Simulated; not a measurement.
# Ho3Ga4V4, r2SCAN: a self-consistent calculation at fixed positions

Program: an electronic-structure code (development build), plane waves with its own PAW datasets. The cell is a known structure type with other elements put in, at an estimated volume. It was generated, and needn't be a real material.

## Input

Lengths are in Å, energies in eV and positions fractional. Keys for the starting density, mixing and convergence are left out.

```yaml
crystal:
  lattice:
    - [-3.735754, 3.735754, 3.735754]
    - [3.735754, -3.735754, 3.735754]
    - [3.735754, 3.735754, -3.735754]
  atoms:
    - { symbol: Ho, position: [0.0, 0.5, 0.5] }
    - { symbol: Ho, position: [0.5, 0.0, 0.5] }
    - { symbol: Ho, position: [0.5, 0.5, 0.0] }
    - { symbol: Ga, position: [0.58, 0.58, 0.58] }
    - { symbol: Ga, position: [0.42, 0.0, 0.0] }
    - { symbol: Ga, position: [0.0, 0.0, 0.42] }
    - { symbol: Ga, position: [0.0, 0.42, 0.0] }
    - { symbol: V, position: [0.24, 0.24, 0.24] }
    - { symbol: V, position: [0.76, 0.0, 0.0] }
    - { symbol: V, position: [0.0, 0.0, 0.76] }
    - { symbol: V, position: [0.0, 0.76, 0.0] }
kpoints:
  mp_grid: { grid: [4, 4, 4], shift: [0.0, 0.0, 0.0] }
magnetization:
  spin_polarized: false
scf:
  occupations: { method: gaussian, width: 0.0833 }
  lower_state_search: standard
hamiltonian:
  pseudopotentials: { kind: paw }
  xc: r2scan
basis:
  ecutwfc: 500
```

## Result

- Free energy: -60813.1281 eV per cell, -5528.4662 eV per atom (its zero depends on the PAW datasets)
- Energy extrapolated to zero smearing: -60813.0204 eV per cell
- Valence electrons: 167
- k-points at the start of the run: 36 (the crystal's symmetry wasn't imposed)
- Spin: not polarised

Electrons near each atom are the smooth valence density's integral over a sphere (radii in Å: Ho 1.40, Ga 1.40, V 1.40). The spheres may overlap, only waves up to 11 Å⁻¹ are summed, and the values aren't ionic charges.

| Atom | Electrons |
|---|---|
| Ho 1 | 18.92 |
| Ho 2 | 18.92 |
| Ho 3 | 18.92 |
| Ga 4 | 12.48 |
| Ga 5 | 12.48 |
| Ga 6 | 12.48 |
| Ga 7 | 12.48 |
| V 8 | 12.55 |
| V 9 | 12.55 |
| V 10 | 12.55 |
| V 11 | 12.55 |

Long-wave Fourier components of the smooth valence density, as its integral over the cell times exp(-iG·r), in electrons:

| h k l | d, Å | Re | Im |
|---|---|---|---|
| 0 0 1 | 5.283 | 8.73 | 0.00 |
| 0 1 0 | 5.283 | 8.73 | 0.00 |
| 0 1 -1 | 5.283 | 8.73 | 0.00 |
| 1 0 0 | 5.283 | 8.73 | 0.00 |
| 1 0 -1 | 5.283 | 8.73 | 0.00 |
| 1 -1 0 | 5.283 | 8.73 | 0.00 |
| 1 1 -1 | 3.736 | 13.0 | 0.00 |
| 1 -1 1 | 3.736 | 13.0 | 0.00 |
| 1 -1 -1 | 3.736 | 13.0 | 0.00 |
| 0 1 1 | 3.050 | -14.6 | -0.89 |
| 0 1 -2 | 3.050 | -14.6 | -0.89 |
| 0 2 -1 | 3.050 | -14.6 | 0.89 |
| 1 0 1 | 3.050 | -14.6 | -0.89 |
| 1 0 -2 | 3.050 | -14.6 | -0.89 |

This state isn't known to be the ground state.
